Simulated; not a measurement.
# PbRb2Cl6, a composed functional: a self-consistent calculation at fixed positions

Program: an electronic-structure code (development build), plane waves with its own PAW datasets. The cell is a slab in vacuum. It was generated, and needn't be a real material.

## Input

Lengths are in Å, energies in eV and positions fractional. Keys for the starting density, mixing and convergence are left out.

```yaml
crystal:
  lattice:
    - [7.320779, 0.0, 0.0]
    - [-3.548511, 6.19972, 0.0]
    - [0.0, 0.0, 14.085279]
  atoms:
    - { symbol: Pb, position: [0.957026, 0.012691, 0.05573] }
    - { symbol: Rb, position: [0.626233, 0.385536, 0.150316] }
    - { symbol: Rb, position: [0.943119, 0.020329, 0.357308] }
    - { symbol: Cl, position: [0.138902, 0.400713, 0.146386] }
    - { symbol: Cl, position: [0.112602, 0.862474, 0.154849] }
    - { symbol: Cl, position: [0.42387, 0.022265, 0.376428] }
    - { symbol: Cl, position: [0.426487, 0.550159, 0.373521] }
    - { symbol: Cl, position: [0.932471, 0.548786, 0.359026] }
    - { symbol: Cl, position: [0.615899, 0.8651, 0.160374] }
kpoints:
  mp_grid: { grid: [3, 3, 1], shift: [0.5, 0.5, 0.0] }
magnetization:
  spin_polarized: false
scf:
  occupations: { method: fermi_dirac }
  lower_state_search: "off"
hamiltonian:
  pseudopotentials: { kind: paw }
  xc: { exchange: slater, correlation: pbe }
basis:
  ecutwfc: 420
```

## Result

- Free energy: -23923.2972 eV per cell, -2658.1441 eV per atom (its zero depends on the PAW datasets)
- Energy extrapolated to zero smearing: -23923.1276 eV per cell
- Valence electrons: 74
- k-points at the start of the run: 5
- Spin: not polarised

Electrons near each atom are the smooth valence density's integral over a sphere (radii in Å: Pb 1.40, Rb 1.40, Cl 1.28). The spheres may overlap, only waves up to 11 Å⁻¹ are summed, and the values aren't ionic charges.

| Atom | Electrons |
|---|---|
| Pb 1 | 12.01 |
| Rb 2 | 7.41 |
| Rb 3 | 7.41 |
| Cl 4 | 6.06 |
| Cl 5 | 6.17 |
| Cl 6 | 5.90 |
| Cl 7 | 5.89 |
| Cl 8 | 5.93 |
| Cl 9 | 6.09 |

Long-wave Fourier components of the smooth valence density, as its integral over the cell times exp(-iG·r), in electrons:

| h k l | d, Å | Re | Im |
|---|---|---|---|
| 0 0 1 | 14.085 | 9.80 | -50.1 |
| 0 0 2 | 7.043 | -2.72 | -6.62 |
| 1 0 0 | 6.354 | 11.7 | 3.15 |
| 1 -1 0 | 6.254 | 12.1 | 3.07 |
| 0 1 0 | 6.200 | 10.7 | 1.95 |
| 1 0 1 | 5.792 | 11.6 | -1.05 |
| 1 0 -1 | 5.792 | 8.31 | 8.28 |
| 1 -1 1 | 5.716 | 10.0 | -1.51 |
| 1 -1 -1 | 5.716 | 8.81 | 7.93 |
| 0 1 1 | 5.674 | 10.0 | -5.35 |
| 0 1 -1 | 5.674 | 5.92 | 1.46 |
| 1 0 2 | 4.718 | 8.63 | -4.27 |
| 1 0 -2 | 4.718 | 3.51 | 5.29 |
| 0 0 3 | 4.695 | 1.54 | -27.4 |

This state isn't known to be the ground state.
